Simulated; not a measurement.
# Y2Ta2F8, PBEsol: a self-consistent calculation at fixed positions

Program: an electronic-structure code (development build), plane waves with its own PAW datasets. The cell is a known structure type with other elements put in, at an estimated volume. It was generated, and needn't be a real material.

## Input

Lengths are in Å, energies in eV and positions fractional. Keys for the starting density, mixing and convergence are left out.

```yaml
crystal:
  lattice:
    - [5.50642, 0.0, 0.0]
    - [0.0, 5.671862, 0.0]
    - [-0.596373, 0.0, 5.283499]
  atoms:
    - { symbol: "Y", position: [0.25, 0.7694, 0.0] }
    - { symbol: "Y", position: [0.75, 0.2306, 0.0] }
    - { symbol: Ta, position: [0.25, 0.3056, 0.5] }
    - { symbol: Ta, position: [0.75, 0.6944, 0.5] }
    - { symbol: F, position: [0.49, 0.462, 0.266] }
    - { symbol: F, position: [0.01, 0.462, 0.734] }
    - { symbol: F, position: [0.51, 0.538, 0.734] }
    - { symbol: F, position: [0.99, 0.538, 0.266] }
    - { symbol: F, position: [0.081, 0.069, 0.258] }
    - { symbol: F, position: [0.419, 0.069, 0.742] }
    - { symbol: F, position: [0.919, 0.931, 0.742] }
    - { symbol: F, position: [0.581, 0.931, 0.258] }
kpoints:
  mp_grid: { grid: [4, 3, 4], shift: [0.5, 0.0, 0.5] }
magnetization:
  spin_polarized: false
scf:
  occupations: { method: fermi_dirac }
  lower_state_search: "off"
hamiltonian:
  pseudopotentials: { kind: paw }
  xc: pbesol
basis:
  ecutwfc: 420
```

## Result

- Free energy: -33608.8894 eV per cell, -2800.7408 eV per atom (its zero depends on the PAW datasets)
- Energy extrapolated to zero smearing: -33608.6677 eV per cell
- Valence electrons: 104
- k-points at the start of the run: 16
- Spin: not polarised

Electrons near each atom are the smooth valence density's integral over a sphere (radii in Å: Y 1.40, Ta 1.40, F 0.96). The spheres may overlap, only waves up to 11 Å⁻¹ are summed, and the values aren't ionic charges.

| Atom | Electrons |
|---|---|
| Y 1 | 8.83 |
| Y 2 | 8.83 |
| Ta 3 | 11.47 |
| Ta 4 | 11.47 |
| F 5 | 6.75 |
| F 6 | 6.75 |
| F 7 | 6.75 |
| F 8 | 6.75 |
| F 9 | 6.75 |
| F 10 | 6.75 |
| F 11 | 6.75 |
| F 12 | 6.75 |

Long-wave Fourier components of the smooth valence density, as its integral over the cell times exp(-iG·r), in electrons:

| h k l | d, Å | Re | Im |
|---|---|---|---|
| 0 1 0 | 5.672 | -6.76 | 0.00 |
| 0 0 1 | 5.284 | -7.81 | 0.00 |
| 1 1 0 | 3.938 | -7.64 | 0.00 |
| 1 -1 0 | 3.938 | 7.64 | 0.00 |
| 0 1 1 | 3.866 | 8.59 | 0.00 |
| 0 1 -1 | 3.866 | 8.59 | 0.00 |
| 1 1 -1 | 3.287 | 28.1 | 0.00 |
| 1 -1 -1 | 3.287 | -28.1 | 0.00 |
| 1 1 1 | 3.042 | 20.1 | 0.00 |
| 1 -1 1 | 3.042 | -20.1 | 0.00 |
| 0 2 0 | 2.836 | 13.0 | 0.00 |
| 2 0 0 | 2.736 | 9.81 | 0.00 |
| 0 0 2 | 2.642 | -19.2 | 0.00 |
| 2 0 -1 | 2.549 | 14.0 | 0.00 |

This state isn't known to be the ground state.
